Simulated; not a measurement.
# C2Li8H2, PBE: a self-consistent calculation at fixed positions

Program: an electronic-structure code (development build), plane waves with its own PAW datasets. The cell is a crystal's, with a point defect. It was generated, and needn't be a real material.

## Input

Lengths are in Å, energies in eV and positions fractional. Keys for the starting density, mixing and convergence are left out.

```yaml
crystal:
  lattice:
    - [-0.038467, 4.731468, -0.050855]
    - [4.685317, -0.038467, -0.030523]
    - [2.354335, 2.398001, -4.787162]
  atoms:
    - { symbol: C, position: [0.891448, 0.626472, 0.724735] }
    - { symbol: Li, position: [0.103616, 0.363758, 0.257077] }
    - { symbol: Li, position: [0.81187, 0.961117, 0.448335] }
    - { symbol: Li, position: [0.484588, 0.749151, 0.926275] }
    - { symbol: C, position: [0.226018, 0.588082, 0.43502] }
    - { symbol: Li, position: [0.071135, 0.332863, 0.942085] }
    - { symbol: Li, position: [0.166067, 0.002962, 0.573784] }
    - { symbol: Li, position: [0.523781, 0.256146, 0.072001] }
    - { symbol: Li, position: [0.765308, 0.424999, 0.555003] }
    - { symbol: Li, position: [0.918646, 0.660499, 0.075901] }
    - { symbol: H, position: [0.378431, 0.15042, 0.751887] }
    - { symbol: H, position: [0.62901, 0.856233, 0.251858] }
kpoints:
  mp_grid: { grid: [4, 4, 4], shift: [0.5, 0.5, 0.0] }
magnetization:
  spin_polarized: false
scf:
  occupations: { method: fermi_dirac }
  lower_state_search: "off"
hamiltonian:
  pseudopotentials: { kind: paw }
  xc: pbe
basis:
  ecutwfc: 420
```

## Result

- Free energy: -2161.5546 eV per cell, -180.1296 eV per atom (its zero depends on the PAW datasets)
- Energy extrapolated to zero smearing: -2161.4972 eV per cell
- Valence electrons: 34
- k-points at the start of the run: 32
- Spin: not polarised

Electrons near each atom are the smooth valence density's integral over a sphere (radii in Å: C 1.06, Li 1.40, H 0.66). The spheres may overlap, only waves up to 11 Å⁻¹ are summed, and the values aren't ionic charges.

| Atom | Electrons |
|---|---|
| C 1 | 3.75 |
| Li 2 | 3.66 |
| Li 3 | 3.45 |
| Li 4 | 3.20 |
| C 5 | 3.41 |
| Li 6 | 3.46 |
| Li 7 | 3.49 |
| Li 8 | 3.16 |
| Li 9 | 3.69 |
| Li 10 | 3.20 |
| H 11 | 0.63 |
| H 12 | 0.60 |

Long-wave Fourier components of the smooth valence density, as its integral over the cell times exp(-iG·r), in electrons:

| h k l | d, Å | Re | Im |
|---|---|---|---|
| 0 0 1 | 4.745 | -1.62 | 0.63 |
| 1 0 1 | 4.271 | -4.78 | 0.79 |
| 0 1 1 | 4.223 | -3.44 | -1.36 |
| 1 0 0 | 4.197 | 5.33 | 0.32 |
| 0 1 0 | 4.179 | -5.33 | 1.52 |
| 1 -1 0 | 3.356 | -1.32 | -0.54 |
| 1 1 1 | 3.301 | -0.14 | -1.50 |
| 1 -1 1 | 2.748 | 4.27 | 0.61 |
| 1 1 2 | 2.742 | 4.52 | 0.44 |
| 1 -1 -1 | 2.733 | -4.93 | -0.10 |
| 1 1 0 | 2.679 | -4.96 | 0.22 |
| 1 0 2 | 2.656 | 1.79 | -0.66 |
| 0 1 2 | 2.638 | -1.01 | -0.33 |
| 0 1 -1 | 2.606 | -0.40 | -1.06 |

This state isn't known to be the ground state.
